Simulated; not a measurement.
# Ag2Ge2La, PBE: a self-consistent calculation at fixed positions

Program: an electronic-structure code (development build), plane waves with its own PAW datasets. The cell is a known structure type with other elements put in, then strained and with its atoms displaced. It was generated, and needn't be a real material.

## Input

Lengths are in Å, energies in eV and positions fractional. Keys for the starting density, mixing and convergence are left out.

```yaml
crystal:
  lattice:
    - [-0.069297, 4.435957, 0.050871]
    - [4.385732, -0.069297, -0.082389]
    - [2.262203, 2.119125, -5.424982]
  atoms:
    - { symbol: Ag, position: [0.747594, 0.215064, 0.495487] }
    - { symbol: Ag, position: [0.248232, 0.751548, 0.507793] }
    - { symbol: Ge, position: [0.375384, 0.387134, 0.227546] }
    - { symbol: Ge, position: [0.603148, 0.617932, 0.772918] }
    - { symbol: La, position: [0.024917, 0.986937, 0.006247] }
kpoints:
  mp_grid: { grid: [4, 5, 4], shift: [0.5, 0.0, 0.5] }
magnetization:
  spin_polarized: false
scf:
  occupations: { method: fermi_dirac }
  lower_state_search: "off"
hamiltonian:
  pseudopotentials: { kind: paw }
  xc: pbe
basis:
  ecutwfc: 420
```

## Result

- Free energy: -30023.3115 eV per cell, -6004.6623 eV per atom (its zero depends on the PAW datasets)
- Energy extrapolated to zero smearing: -30023.2837 eV per cell
- Valence electrons: 77
- k-points at the start of the run: 40
- Spin: not polarised

Electrons near each atom are the smooth valence density's integral over a sphere (radii in Å: Ag 1.40, Ge 1.40, La 1.40). The spheres may overlap, only waves up to 11 Å⁻¹ are summed, and the values aren't ionic charges.

| Atom | Electrons |
|---|---|
| Ag 1 | 18.20 |
| Ag 2 | 18.20 |
| Ge 3 | 13.09 |
| Ge 4 | 13.12 |
| La 5 | 8.18 |

Long-wave Fourier components of the smooth valence density, as its integral over the cell times exp(-iG·r), in electrons:

| h k l | d, Å | Re | Im |
|---|---|---|---|
| 0 0 1 | 5.405 | -21.9 | 0.03 |
| 1 0 0 | 4.135 | -11.0 | -2.13 |
| 0 1 1 | 4.115 | -15.7 | 0.12 |
| 1 0 1 | 4.070 | -9.83 | -2.31 |
| 0 1 0 | 4.009 | -7.39 | 1.11 |
| 1 -1 0 | 3.166 | -1.93 | 3.04 |
| 1 1 1 | 3.070 | -1.65 | -2.22 |
| 0 1 2 | 2.836 | 18.1 | 0.22 |
| 1 0 -1 | 2.828 | 12.8 | 0.25 |
| 1 -1 -1 | 2.784 | 29.6 | -2.36 |
| 1 0 2 | 2.766 | 11.4 | -0.15 |
| 0 1 -1 | 2.733 | 11.6 | 0.05 |
| 0 0 2 | 2.703 | 8.87 | -0.69 |
| 1 -1 1 | 2.682 | 28.3 | -3.02 |

This state isn't known to be the ground state.
